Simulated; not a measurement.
# Pb2O2Rb2, PBE: a self-consistent calculation at fixed positions

Program: an electronic-structure code (development build), plane waves with its own PAW datasets. The cell is a known structure type with other elements put in, at an estimated volume. It was generated, and needn't be a real material.

## Input

Lengths are in Å, energies in eV and positions fractional. Keys for the starting density, mixing and convergence are left out.

```yaml
crystal:
  lattice:
    - [4.146462, 0.0, 0.0]
    - [0.0, 4.146462, 0.0]
    - [0.0, 0.0, 9.297574]
  atoms:
    - { symbol: Pb, position: [0.0, 0.5, 0.131] }
    - { symbol: Pb, position: [0.5, 0.0, 0.869] }
    - { symbol: O, position: [0.0, 0.0, 0.0] }
    - { symbol: O, position: [0.5, 0.5, 0.0] }
    - { symbol: Rb, position: [0.0, 0.5, 0.672] }
    - { symbol: Rb, position: [0.5, 0.0, 0.328] }
kpoints:
  mp_grid: { grid: [4, 4, 2], shift: [0.5, 0.5, 0.0] }
magnetization:
  spin_polarized: false
scf:
  occupations: { method: gaussian, width: 0.0288 }
  lower_state_search: "off"
hamiltonian:
  pseudopotentials: { kind: paw }
  xc: pbe
basis:
  ecutwfc: 420
```

## Result

- Free energy: -31480.6175 eV per cell, -5246.7696 eV per atom (its zero depends on the PAW datasets)
- Energy extrapolated to zero smearing: -31480.6174 eV per cell
- Valence electrons: 58
- k-points at the start of the run: 6
- Spin: not polarised

Electrons near each atom are the smooth valence density's integral over a sphere (radii in Å: Pb 1.40, O 0.95, Rb 1.40). The spheres may overlap, only waves up to 11 Å⁻¹ are summed, and the values aren't ionic charges.

| Atom | Electrons |
|---|---|
| Pb 1 | 11.97 |
| Pb 2 | 11.97 |
| O 3 | 5.56 |
| O 4 | 5.56 |
| Rb 5 | 7.49 |
| Rb 6 | 7.49 |

Long-wave Fourier components of the smooth valence density, as its integral over the cell times exp(-iG·r), in electrons:

| h k l | d, Å | Re | Im |
|---|---|---|---|
| 0 0 1 | 9.298 | 21.7 | 0.00 |
| 0 0 2 | 4.649 | 2.32 | 0.00 |
| 0 1 1 | 3.787 | 0.00 | 4.20 |
| 0 1 -1 | 3.787 | 0.00 | -4.20 |
| 1 0 1 | 3.787 | 0.00 | -4.20 |
| 1 0 -1 | 3.787 | 0.00 | 4.20 |
| 0 0 3 | 3.099 | 5.62 | 0.00 |
| 0 1 2 | 3.094 | 0.00 | 22.5 |
| 0 1 -2 | 3.094 | 0.00 | -22.5 |
| 1 0 2 | 3.094 | 0.00 | -22.5 |
| 1 0 -2 | 3.094 | 0.00 | 22.5 |
| 1 1 0 | 2.932 | -13.8 | 0.00 |
| 1 -1 0 | 2.932 | -13.8 | 0.00 |
| 1 1 1 | 2.796 | 2.76 | 0.00 |

This state isn't known to be the ground state.
